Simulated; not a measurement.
# RbIO3, r2SCAN: a self-consistent calculation at fixed positions

Program: an electronic-structure code (development build), plane waves with its own PAW datasets. The cell is a known structure type with other elements put in, at an estimated volume. It was generated, and needn't be a real material.

## Input

Lengths are in Å, energies in eV and positions fractional. Keys for the starting density, mixing and convergence are left out.

```yaml
crystal:
  lattice:
    - [3.267359, 1.886412, 2.666946]
    - [-3.267359, 1.886412, 2.666946]
    - [0.0, -3.772825, 2.666946]
  atoms:
    - { symbol: Rb, position: [0.3119, 0.3119, 0.3119] }
    - { symbol: I, position: [0.8033, 0.8033, 0.8033] }
    - { symbol: O, position: [0.8117, 0.3986, 0.8117] }
    - { symbol: O, position: [0.8117, 0.8117, 0.3986] }
    - { symbol: O, position: [0.3986, 0.8117, 0.8117] }
kpoints:
  mp_grid: { grid: [4, 4, 4], shift: [0.0, 0.0, 0.0] }
magnetization:
  spin_polarized: false
scf:
  occupations: { method: fermi_dirac }
  lower_state_search: "off"
hamiltonian:
  pseudopotentials: { kind: paw }
  xc: r2scan
basis:
  ecutwfc: 500
```

## Result

- Free energy: -12508.6168 eV per cell, -2501.7234 eV per atom (its zero depends on the PAW datasets)
- Energy extrapolated to zero smearing: -12508.6168 eV per cell
- Valence electrons: 44
- k-points at the start of the run: 13
- Spin: not polarised

Electrons near each atom are the smooth valence density's integral over a sphere (radii in Å: Rb 1.40, I 1.40, O 0.95). The spheres may overlap, only waves up to 11 Å⁻¹ are summed, and the values aren't ionic charges.

| Atom | Electrons |
|---|---|
| Rb 1 | 7.46 |
| I 2 | 15.64 |
| O 3 | 5.68 |
| O 4 | 5.68 |
| O 5 | 5.68 |

Long-wave Fourier components of the smooth valence density, as its integral over the cell times exp(-iG·r), in electrons:

| h k l | d, Å | Re | Im |
|---|---|---|---|
| 0 0 1 | 4.620 | 1.61 | 13.2 |
| 0 1 0 | 4.620 | 1.61 | 13.2 |
| 1 0 0 | 4.620 | 1.61 | 13.2 |
| 0 1 -1 | 3.267 | 11.7 | 0.00 |
| 1 0 -1 | 3.267 | 11.7 | 0.00 |
| 1 -1 0 | 3.267 | 11.7 | 0.00 |
| 0 1 1 | 3.267 | -12.5 | 3.83 |
| 1 0 1 | 3.267 | -12.5 | 3.83 |
| 1 1 0 | 3.267 | -12.5 | 3.83 |
| 1 1 -1 | 2.668 | -4.37 | -3.79 |
| 1 -1 1 | 2.668 | -4.37 | -3.79 |
| 1 -1 -1 | 2.668 | -4.37 | 3.79 |
| 1 1 1 | 2.667 | 8.01 | -5.08 |
| 0 0 2 | 2.310 | -11.9 | 15.3 |

This state isn't known to be the ground state.
